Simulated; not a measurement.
# S4Li2Nb2, PBEsol with spin-orbit coupling: a self-consistent calculation at fixed positions

Program: an electronic-structure code (development build), plane waves with its own PAW datasets. The cell is strained, with displaced atoms. It was generated, and needn't be a real material.

## Input

Lengths are in Å, energies in eV and positions fractional. Keys for the starting density, mixing and convergence are left out.

```yaml
crystal:
  lattice:
    - [1.700592, 2.848021, 0.104741]
    - [-1.565686, 2.770133, 0.118516]
    - [-0.053348, 0.499182, 12.708189]
  atoms:
    - { symbol: S, position: [0.326591, 0.318747, 0.125939] }
    - { symbol: S, position: [0.654905, 0.753734, 0.631984] }
    - { symbol: S, position: [0.25703, 0.483603, 0.357468] }
    - { symbol: S, position: [0.62812, 0.655546, 0.884965] }
    - { symbol: Li, position: [0.880447, 0.990588, 0.00827] }
    - { symbol: Li, position: [0.049738, 0.031278, 0.487719] }
    - { symbol: Nb, position: [0.00699, 0.03623, 0.247336], spin: 1, spin_axis: [-0.00419, 0.03925, 0.99922] }
    - { symbol: Nb, position: [0.97307, 0.037042, 0.738371], spin: 1, spin_axis: [-0.00419, 0.03925, 0.99922] }
kpoints:
  mp_grid: { grid: [6, 6, 2], shift: [0.5, 0.0, 0.0] }
magnetization:
  noncollinear: true
  spin_orbit: true
scf:
  occupations: { method: fermi_dirac }
hamiltonian:
  pseudopotentials: { kind: paw_fr }
  xc: pbesol
basis:
  ecutwfc: 420
```

## Result

- Free energy: -12946.2034 eV per cell, -1618.2754 eV per atom (its zero depends on the PAW datasets)
- Energy extrapolated to zero smearing: -12946.1955 eV per cell
- Valence electrons: 56
- k-points at the start of the run: 72
- Spin: spinor wavefunctions, with every site's spin moment under 0.01 μB

Electrons near each atom are the smooth valence density's integral over a sphere (radii in Å: S 1.32, Li 1.40, Nb 1.40). The spheres may overlap, only waves up to 11 Å⁻¹ are summed, and the values aren't ionic charges.

| Atom | Electrons |
|---|---|
| S 1 | 5.72 |
| S 2 | 5.82 |
| S 3 | 5.99 |
| S 4 | 5.39 |
| Li 5 | 3.34 |
| Li 6 | 2.96 |
| Nb 7 | 12.16 |
| Nb 8 | 11.71 |

Long-wave Fourier components of the smooth valence density, as the integral over the cell of the density times exp(-iG·r), in electrons:

| h k l | d, Å | Re | Im |
|---|---|---|---|
| 0 0 1 | 12.678 | 0.20 | -0.92 |
| 0 0 2 | 6.339 | -17.8 | -1.97 |
| 0 0 3 | 4.226 | 3.22 | 0.61 |
| 0 0 4 | 3.169 | 6.63 | 2.84 |
| 1 0 0 | 2.881 | 11.7 | 0.63 |
| 1 0 1 | 2.828 | -9.07 | 0.12 |
| 1 1 0 | 2.800 | 11.1 | -0.94 |
| 1 0 -1 | 2.791 | 5.31 | 3.19 |
| 1 1 1 | 2.781 | 3.55 | 0.53 |
| 0 1 0 | 2.762 | 11.1 | -1.22 |
| 0 1 1 | 2.726 | -4.89 | 0.39 |
| 1 1 -1 | 2.690 | -4.47 | 1.86 |
| 0 1 -1 | 2.672 | 3.65 | -2.10 |
| 1 0 2 | 2.654 | -7.92 | 0.21 |

This state isn't known to be the ground state.
